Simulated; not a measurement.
# Cu2Rh4Se8, PBE: a self-consistent calculation at fixed positions

Program: an electronic-structure code (development build), plane waves with its own PAW datasets. The cell is a known structure type with other elements put in, then strained and with its atoms displaced. It was generated, and needn't be a real material.

## Input

Lengths are in Å, energies in eV and positions fractional. Keys for the starting density, mixing and convergence are left out.

```yaml
crystal:
  lattice:
    - [-3.826189, 3.850563, 4.843938]
    - [3.931914, -3.983981, 5.030868]
    - [3.784654, 3.942446, -4.948226]
  atoms:
    - { symbol: Cu, position: [0.141371, 0.908051, 0.244824] }
    - { symbol: Cu, position: [0.924254, 0.085449, 0.736416] }
    - { symbol: Rh, position: [0.011564, 0.471835, 0.457272] }
    - { symbol: Rh, position: [0.515817, 0.485424, 0.498771] }
    - { symbol: Rh, position: [0.430504, 0.44157, 0.935384] }
    - { symbol: Rh, position: [0.479348, 0.001432, 0.996518] }
    - { symbol: Se, position: [0.725453, 0.202597, 0.50463] }
    - { symbol: Se, position: [0.261566, 0.295089, 0.566248] }
    - { symbol: Se, position: [0.265553, 0.207403, 0.038466] }
    - { symbol: Se, position: [0.265794, 0.732565, 0.005423] }
    - { symbol: Se, position: [0.262342, 0.675167, 0.515333] }
    - { symbol: Se, position: [0.73856, 0.311007, 0.046337] }
    - { symbol: Se, position: [0.755189, 0.728906, 0.953887] }
    - { symbol: Se, position: [0.790779, 0.782165, 0.486651] }
kpoints:
  mp_grid: { grid: [3, 3, 4], shift: [0.5, 0.0, 0.5] }
magnetization:
  spin_polarized: false
scf:
  occupations: { method: fermi_dirac }
  lower_state_search: "off"
hamiltonian:
  pseudopotentials: { kind: paw }
  xc: pbe
basis:
  ecutwfc: 420
```

## Result

- Free energy: -82611.4572 eV per cell, -5900.8184 eV per atom (its zero depends on the PAW datasets)
- Energy extrapolated to zero smearing: -82611.3061 eV per cell
- Valence electrons: 234
- k-points at the start of the run: 18
- Spin: not polarised

Electrons near each atom are the smooth valence density's integral over a sphere (radii in Å: Cu 1.40, Rh 1.40, Se 1.40). The spheres may overlap, only waves up to 11 Å⁻¹ are summed, and the values aren't ionic charges.

| Atom | Electrons |
|---|---|
| Cu 1 | 18.51 |
| Cu 2 | 19.46 |
| Rh 3 | 16.75 |
| Rh 4 | 16.20 |
| Rh 5 | 16.59 |
| Rh 6 | 16.18 |
| Se 7 | 14.92 |
| Se 8 | 15.69 |
| Se 9 | 15.27 |
| Se 10 | 15.03 |
| Se 11 | 15.67 |
| Se 12 | 15.07 |
| Se 13 | 14.91 |
| Se 14 | 15.46 |

Long-wave Fourier components of the smooth valence density, as its integral over the cell times exp(-iG·r), in electrons:

| h k l | d, Å | Re | Im |
|---|---|---|---|
| 0 1 -1 | 6.196 | 13.6 | 4.31 |
| 0 1 0 | 6.142 | -7.25 | -8.15 |
| 1 0 0 | 6.037 | -5.77 | -13.7 |
| 1 0 -1 | 6.017 | -15.0 | -5.61 |
| 1 -1 0 | 5.510 | 13.8 | -1.81 |
| 0 0 1 | 5.454 | -1.84 | 4.47 |
| 1 1 -1 | 4.935 | 4.51 | -20.3 |
| 1 -1 1 | 3.895 | -35.2 | -0.65 |
| 1 -1 -1 | 3.857 | 29.7 | -43.6 |
| 0 2 -1 | 3.740 | -33.7 | 5.17 |
| 1 1 -2 | 3.666 | -25.1 | 29.9 |
| 1 1 0 | 3.653 | 26.3 | 13.0 |
| 2 0 -1 | 3.616 | 25.4 | 2.28 |
| 1 -2 1 | 3.327 | -40.1 | 2.82 |

This state isn't known to be the ground state.
